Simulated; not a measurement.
# N4Sb2Th4, r2SCAN: a self-consistent calculation at fixed positions

Program: an electronic-structure code (development build), plane waves with its own PAW datasets. The cell is strained, with displaced atoms. It was generated, and needn't be a real material.

## Input

Lengths are in Å, energies in eV and positions fractional. Keys for the starting density, mixing and convergence are left out.

```yaml
crystal:
  lattice:
    - [-1.95417, 2.161142, 7.139151]
    - [3.881471, 0.073233, -0.029869]
    - [0.146467, 7.887948, 0.269462]
  atoms:
    - { symbol: "N", position: [0.49969, 0.772821, 0.875285] }
    - { symbol: "N", position: [0.51469, 0.744063, 0.375453] }
    - { symbol: "N", position: [0.510345, 0.238146, 0.626297] }
    - { symbol: "N", position: [0.491214, 0.251396, 0.11853] }
    - { symbol: Sb, position: [0.006907, 0.007149, 0.999962] }
    - { symbol: Sb, position: [0.991499, 0.997926, 0.507765] }
    - { symbol: Th, position: [0.680774, 0.325017, 0.331158] }
    - { symbol: Th, position: [0.679911, 0.335615, 0.83047] }
    - { symbol: Th, position: [0.323633, 0.660249, 0.174089] }
    - { symbol: Th, position: [0.315745, 0.661239, 0.665648] }
kpoints:
  mp_grid: { grid: [3, 5, 3], shift: [0.0, 0.5, 0.0] }
magnetization:
  spin_polarized: false
scf:
  occupations: { method: fermi_dirac, width: 0.0427 }
  lower_state_search: "off"
hamiltonian:
  pseudopotentials: { kind: paw }
  xc: r2scan
basis:
  ecutwfc: 500
```

## Result

- Free energy: -67531.8617 eV per cell, -6753.1862 eV per atom (its zero depends on the PAW datasets)
- Energy extrapolated to zero smearing: -67531.8541 eV per cell
- Valence electrons: 98
- k-points at the start of the run: 23
- Spin: not polarised

Electrons near each atom are the smooth valence density's integral over a sphere (radii in Å: N 1.02, Sb 1.40, Th 1.40). The spheres may overlap, only waves up to 11 Å⁻¹ are summed, and the values aren't ionic charges.

| Atom | Electrons |
|---|---|
| N 1 | 5.04 |
| N 2 | 5.09 |
| N 3 | 5.04 |
| N 4 | 5.09 |
| Sb 5 | 13.13 |
| Sb 6 | 13.15 |
| Th 7 | 8.75 |
| Th 8 | 8.77 |
| Th 9 | 8.75 |
| Th 10 | 8.66 |

Long-wave Fourier components of the smooth valence density, as its integral over the cell times exp(-iG·r), in electrons:

| h k l | d, Å | Re | Im |
|---|---|---|---|
| 0 0 1 | 7.453 | -0.29 | 0.61 |
| 1 0 0 | 7.044 | -8.52 | 0.65 |
| 1 0 1 | 6.241 | -0.37 | -0.73 |
| 1 0 -1 | 4.444 | -0.01 | -2.20 |
| 1 0 2 | 3.857 | 8.17 | -0.96 |
| 1 -1 0 | 3.756 | 8.20 | 0.76 |
| 0 0 2 | 3.727 | 9.46 | -0.92 |
| 0 1 0 | 3.724 | 10.6 | -0.71 |
| 2 0 1 | 3.685 | 1.16 | -0.29 |
| 2 0 0 | 3.522 | 22.9 | -0.62 |
| 0 1 1 | 3.512 | 0.37 | 0.21 |
| 1 -1 1 | 3.421 | 0.74 | -1.46 |
| 1 -1 -1 | 3.291 | -0.32 | -0.01 |
| 0 1 -1 | 3.176 | 0.11 | -1.80 |

This state isn't known to be the ground state.
